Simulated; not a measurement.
# Fe2Cr2O6, a composed functional: a self-consistent calculation at fixed positions

Program: an electronic-structure code (development build), plane waves with its own PAW datasets. The cell is a known structure type with other elements put in, at an estimated volume. It was generated, and needn't be a real material.

## Input

Lengths are in Å, energies in eV and positions fractional. Keys for the starting density, mixing and convergence are left out.

```yaml
crystal:
  lattice:
    - [2.17876021, -1.60632352, -4.00294186]
    - [0.0, 2.70689062, -4.00294186]
    - [3.17997909, 1.60632352, 4.00294186]
  atoms:
    - { symbol: Fe, position: [0.342, 0.342, 0.026] }
    - { symbol: Fe, position: [0.658, 0.658, 0.974] }
    - { symbol: Cr, position: [0.156, 0.156, 0.468] }
    - { symbol: Cr, position: [0.844, 0.844, 0.532] }
    - { symbol: O, position: [0.54, 0.97, 0.77] }
    - { symbol: O, position: [0.26, 0.54, 0.77] }
    - { symbol: O, position: [0.97, 0.26, 0.77] }
    - { symbol: O, position: [0.46, 0.03, 0.23] }
    - { symbol: O, position: [0.74, 0.46, 0.23] }
    - { symbol: O, position: [0.03, 0.74, 0.23] }
kpoints:
  mp_grid: { grid: [5, 5, 4], shift: [0.0, 0.0, 0.0] }
magnetization:
  spin_polarized: false
scf:
  occupations: { method: fermi_dirac, width: 0.0475 }
  lower_state_search: "off"
hamiltonian:
  pseudopotentials: { kind: paw }
  xc: { exchange: { pbe: 0.64, rpw86: 0.36 }, correlation: pbe }
basis:
  ecutwfc: 420
```

## Result

- Free energy: -19165.7642 eV per cell, -1916.5764 eV per atom (its zero depends on the PAW datasets)
- Energy extrapolated to zero smearing: -19165.7123 eV per cell
- Valence electrons: 96
- k-points at the start of the run: 51
- Spin: not polarised

Electrons near each atom are the smooth valence density's integral over a sphere (radii in Å: Fe 1.40, Cr 1.40, O 0.95). The spheres may overlap, only waves up to 11 Å⁻¹ are summed, and the values aren't ionic charges.

| Atom | Electrons |
|---|---|
| Fe 1 | 17.47 |
| Fe 2 | 17.47 |
| Cr 3 | 14.12 |
| Cr 4 | 14.12 |
| O 5 | 5.78 |
| O 6 | 5.78 |
| O 7 | 5.78 |
| O 8 | 5.78 |
| O 9 | 5.78 |
| O 10 | 5.78 |

Long-wave Fourier components of the smooth valence density, as the integral over the cell of the density times exp(-iG·r), in electrons:

| h k l | d, Å | Re | Im |
|---|---|---|---|
| 0 0 1 | 4.575 | 8.32 | 0.00 |
| 0 1 0 | 4.003 | -2.58 | 0.00 |
| 1 0 0 | 4.003 | -2.58 | 0.00 |
| 1 1 -1 | 4.003 | -2.58 | 0.00 |
| 0 1 -1 | 3.573 | -23.2 | 0.00 |
| 1 1 0 | 3.573 | -23.2 | 0.00 |
| 1 0 -1 | 3.573 | -23.2 | 0.00 |
| 0 1 1 | 2.654 | -21.8 | 0.00 |
| 1 0 1 | 2.654 | -21.8 | 0.00 |
| 1 1 -2 | 2.654 | -21.8 | 0.00 |
| 1 2 -1 | 2.416 | 25.5 | 0.00 |
| 1 -1 0 | 2.416 | 25.5 | 0.00 |
| 2 1 -1 | 2.416 | 25.5 | 0.00 |
| 0 1 -2 | 2.295 | -2.50 | 0.00 |

This state isn't known to be the ground state. Spin polarisation was switched off, and a magnetic state may lie much lower.
